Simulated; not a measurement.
# CuO2Ca2Cl2, PBEsol: a self-consistent calculation at fixed positions

Program: an electronic-structure code (development build), plane waves with its own PAW datasets. The cell is a known structure type with other elements put in, at an estimated volume. It was generated, and needn't be a real material.

## Input

Lengths are in Å, energies in eV and positions fractional. Keys for the starting density, mixing and convergence are left out.

```yaml
crystal:
  lattice:
    - [0.0, 3.729746, 0.0]
    - [3.729746, 0.0, 0.0]
    - [1.864873, 1.864873, -8.30843]
  atoms:
    - { symbol: Cu, position: [0.0, 0.0, 0.0] }
    - { symbol: O, position: [0.5, 0.0, 0.0] }
    - { symbol: O, position: [0.0, 0.5, 0.0] }
    - { symbol: Ca, position: [0.4097, 0.4097, 0.1806] }
    - { symbol: Ca, position: [0.5903, 0.5903, 0.8194] }
    - { symbol: Cl, position: [0.1707, 0.1707, 0.6586] }
    - { symbol: Cl, position: [0.8293, 0.8293, 0.3414] }
kpoints:
  mp_grid: { grid: [5, 5, 2], shift: [0.5, 0.5, 0.0] }
magnetization:
  spin_polarized: false
scf:
  occupations: { method: fermi_dirac }
  lower_state_search: "off"
hamiltonian:
  pseudopotentials: { kind: paw }
  xc: pbesol
basis:
  ecutwfc: 420
```

## Result

- Free energy: -13428.9798 eV per cell, -1918.4257 eV per atom (its zero depends on the PAW datasets)
- Energy extrapolated to zero smearing: -13428.9585 eV per cell
- Valence electrons: 65
- k-points at the start of the run: 18
- Spin: not polarised

Electrons near each atom are the smooth valence density's integral over a sphere (radii in Å: Cu 1.40, O 0.95, Ca 1.40, Cl 1.28). The spheres may overlap, only waves up to 11 Å⁻¹ are summed, and the values aren't ionic charges.

| Atom | Electrons |
|---|---|
| Cu 1 | 19.81 |
| O 2 | 5.75 |
| O 3 | 5.75 |
| Ca 4 | 8.58 |
| Ca 5 | 8.58 |
| Cl 6 | 6.21 |
| Cl 7 | 6.21 |

Long-wave Fourier components of the smooth valence density, as its integral over the cell times exp(-iG·r), in electrons:

| h k l | d, Å | Re | Im |
|---|---|---|---|
| 0 0 1 | 8.308 | 30.4 | 0.00 |
| 0 0 2 | 4.154 | 13.7 | 0.00 |
| 0 1 0 | 3.639 | 8.90 | 0.00 |
| 0 1 1 | 3.639 | 8.90 | 0.00 |
| 1 0 0 | 3.639 | 8.90 | 0.00 |
| 1 0 1 | 3.639 | 8.90 | 0.00 |
| 0 1 2 | 3.094 | 8.71 | 0.00 |
| 0 1 -1 | 3.094 | 8.71 | 0.00 |
| 1 0 2 | 3.094 | 8.71 | 0.00 |
| 1 0 -1 | 3.094 | 8.71 | 0.00 |
| 0 0 3 | 2.769 | 18.3 | 0.00 |
| 1 1 1 | 2.637 | 21.1 | 0.00 |
| 1 -1 0 | 2.637 | 21.1 | 0.00 |
| 1 1 0 | 2.514 | 6.69 | 0.00 |

This state isn't known to be the ground state.
